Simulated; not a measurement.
# B2S6La2, LDA with spin-orbit coupling: a self-consistent calculation at fixed positions

Program: an electronic-structure code (development build), plane waves with its own PAW datasets. The cell is a known structure type with other elements put in, then strained and with its atoms displaced. It was generated, and needn't be a real material.

## Input

Lengths are in Å, energies in eV and positions fractional. Keys for the starting density, mixing and convergence are left out.

```yaml
crystal:
  lattice:
    - [3.720158, 0.014425, 0.011257]
    - [1.836859, -5.892688, 0.000925]
    - [-0.027294, -0.007085, -8.890257]
  atoms:
    - { symbol: B, position: [0.008358, 0.006081, 0.007062] }
    - { symbol: B, position: [0.000731, 0.995512, 0.480412] }
    - { symbol: S, position: [0.342125, 0.280986, 0.92372] }
    - { symbol: S, position: [0.690153, 0.697055, 0.433561] }
    - { symbol: S, position: [0.654048, 0.728946, 0.046861] }
    - { symbol: S, position: [0.296848, 0.27625, 0.566557] }
    - { symbol: S, position: [0.104743, 0.82964, 0.744717] }
    - { symbol: S, position: [0.875151, 0.185831, 0.26422] }
    - { symbol: La, position: [0.749951, 0.504399, 0.744868] }
    - { symbol: La, position: [0.255137, 0.502976, 0.277776] }
kpoints:
  mp_grid: { grid: [5, 3, 2], shift: [0.0, 0.5, 0.0] }
magnetization:
  noncollinear: true
  spin_orbit: true
scf:
  occupations: { method: fermi_dirac }
hamiltonian:
  pseudopotentials: { kind: paw_fr }
  xc: lda
basis:
  ecutwfc: 420
```

## Result

- Free energy: -17682.0498 eV per cell, -1768.2050 eV per atom (its zero depends on the PAW datasets)
- Energy extrapolated to zero smearing: -17682.0119 eV per cell
- Valence electrons: 64
- k-points at the start of the run: 16
- Spin: spinor wavefunctions, with every site's spin moment under 0.01 μB

Electrons near each atom are the smooth valence density's integral over a sphere (radii in Å: B 1.15, S 1.32, La 1.40). The spheres may overlap, only waves up to 11 Å⁻¹ are summed, and the values aren't ionic charges.

| Atom | Electrons |
|---|---|
| B 1 | 1.95 |
| B 2 | 2.02 |
| S 3 | 5.21 |
| S 4 | 5.40 |
| S 5 | 5.13 |
| S 6 | 5.30 |
| S 7 | 5.27 |
| S 8 | 5.35 |
| La 9 | 8.42 |
| La 10 | 8.47 |

Long-wave Fourier components of the smooth valence density, as its integral over the cell times exp(-iG·r), in electrons:

| h k l | d, Å | Re | Im |
|---|---|---|---|
| 0 0 1 | 8.890 | -2.54 | 0.71 |
| 0 1 0 | 5.900 | -11.4 | 0.01 |
| 0 1 1 | 4.919 | 0.67 | 0.63 |
| 0 1 -1 | 4.912 | 3.27 | 0.56 |
| 0 0 2 | 4.445 | -6.08 | 3.71 |
| 1 0 0 | 3.556 | 1.73 | 0.07 |
| 0 1 2 | 3.553 | 8.61 | -1.29 |
| 0 1 -2 | 3.547 | 7.76 | 2.41 |
| 1 1 0 | 3.540 | -1.42 | -0.60 |
| 1 0 -1 | 3.309 | -0.52 | 0.63 |
| 1 1 -1 | 3.295 | -3.82 | 0.90 |
| 1 0 1 | 3.294 | -2.58 | 0.72 |
| 1 1 1 | 3.283 | 4.13 | -1.33 |
| 0 0 3 | 2.963 | 3.80 | -0.59 |

This state isn't known to be the ground state.
